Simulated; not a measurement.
# Mn2Sr2Cu2S5, PBEsol: a self-consistent calculation at fixed positions

Program: an electronic-structure code (development build), plane waves with its own PAW datasets. The cell is a crystal's, with a point defect. It was generated, and needn't be a real material.

## Input

Lengths are in Å, energies in eV and positions fractional. Keys for the starting density, mixing and convergence are left out.

```yaml
crystal:
  lattice:
    - [3.701734, 0.051033, 0.092857]
    - [1.76663, -6.206219, 0.167849]
    - [-0.238778, 0.189155, -9.549085]
  atoms:
    - { symbol: Mn, position: [0.978593, 0.983475, 0.994569] }
    - { symbol: Mn, position: [0.986002, 0.003109, 0.506217] }
    - { symbol: Sr, position: [0.774502, 0.501055, 0.760131] }
    - { symbol: Sr, position: [0.244163, 0.492332, 0.255826] }
    - { symbol: Cu, position: [0.473213, 0.073299, 0.745806] }
    - { symbol: Cu, position: [0.566752, 0.921244, 0.259995] }
    - { symbol: S, position: [0.334594, 0.28627, 0.94214] }
    - { symbol: S, position: [0.655824, 0.746888, 0.062057] }
    - { symbol: S, position: [0.398271, 0.255952, 0.5709] }
    - { symbol: S, position: [0.126325, 0.835807, 0.753807] }
    - { symbol: S, position: [0.888326, 0.144499, 0.25017] }
kpoints:
  mp_grid: { grid: [5, 3, 2], shift: [0.5, 0.5, 0.5] }
magnetization:
  spin_polarized: false
scf:
  occupations: { method: fermi_dirac }
  lower_state_search: "off"
hamiltonian:
  pseudopotentials: { kind: paw }
  xc: pbesol
basis:
  ecutwfc: 420
```

## Result

- Free energy: -32329.0930 eV per cell, -2939.0085 eV per atom (its zero depends on the PAW datasets)
- Energy extrapolated to zero smearing: -32328.8295 eV per cell
- Valence electrons: 118
- k-points at the start of the run: 15
- Spin: not polarised

Electrons near each atom are the smooth valence density's integral over a sphere (radii in Å: Mn 1.40, Sr 1.40, Cu 1.40, S 1.32). The spheres may overlap, only waves up to 11 Å⁻¹ are summed, and the values aren't ionic charges.

| Atom | Electrons |
|---|---|
| Mn 1 | 14.27 |
| Mn 2 | 14.08 |
| Sr 3 | 8.16 |
| Sr 4 | 8.06 |
| Cu 5 | 19.09 |
| Cu 6 | 18.90 |
| S 7 | 5.33 |
| S 8 | 5.44 |
| S 9 | 5.51 |
| S 10 | 5.45 |
| S 11 | 5.49 |

Long-wave Fourier components of the smooth valence density, as its integral over the cell times exp(-iG·r), in electrons:

| h k l | d, Å | Re | Im |
|---|---|---|---|
| 0 0 1 | 9.534 | 4.08 | 3.34 |
| 0 1 0 | 6.226 | 46.8 | -3.21 |
| 0 1 -1 | 5.312 | -15.7 | 5.40 |
| 0 1 1 | 5.119 | 10.5 | 5.80 |
| 0 0 2 | 4.767 | -21.7 | -0.81 |
| 0 1 -2 | 3.861 | 1.62 | -1.28 |
| 0 1 2 | 3.713 | 2.39 | -2.29 |
| 1 0 0 | 3.572 | -7.29 | 3.90 |
| 1 1 0 | 3.517 | -9.96 | 10.0 |
| 1 0 -1 | 3.387 | -4.86 | 3.08 |
| 1 1 -1 | 3.365 | -2.55 | -1.04 |
| 1 0 1 | 3.305 | 5.84 | 1.26 |
| 1 1 1 | 3.237 | -1.01 | -0.11 |
| 0 0 3 | 3.178 | 5.19 | 4.90 |

This state isn't known to be the ground state.
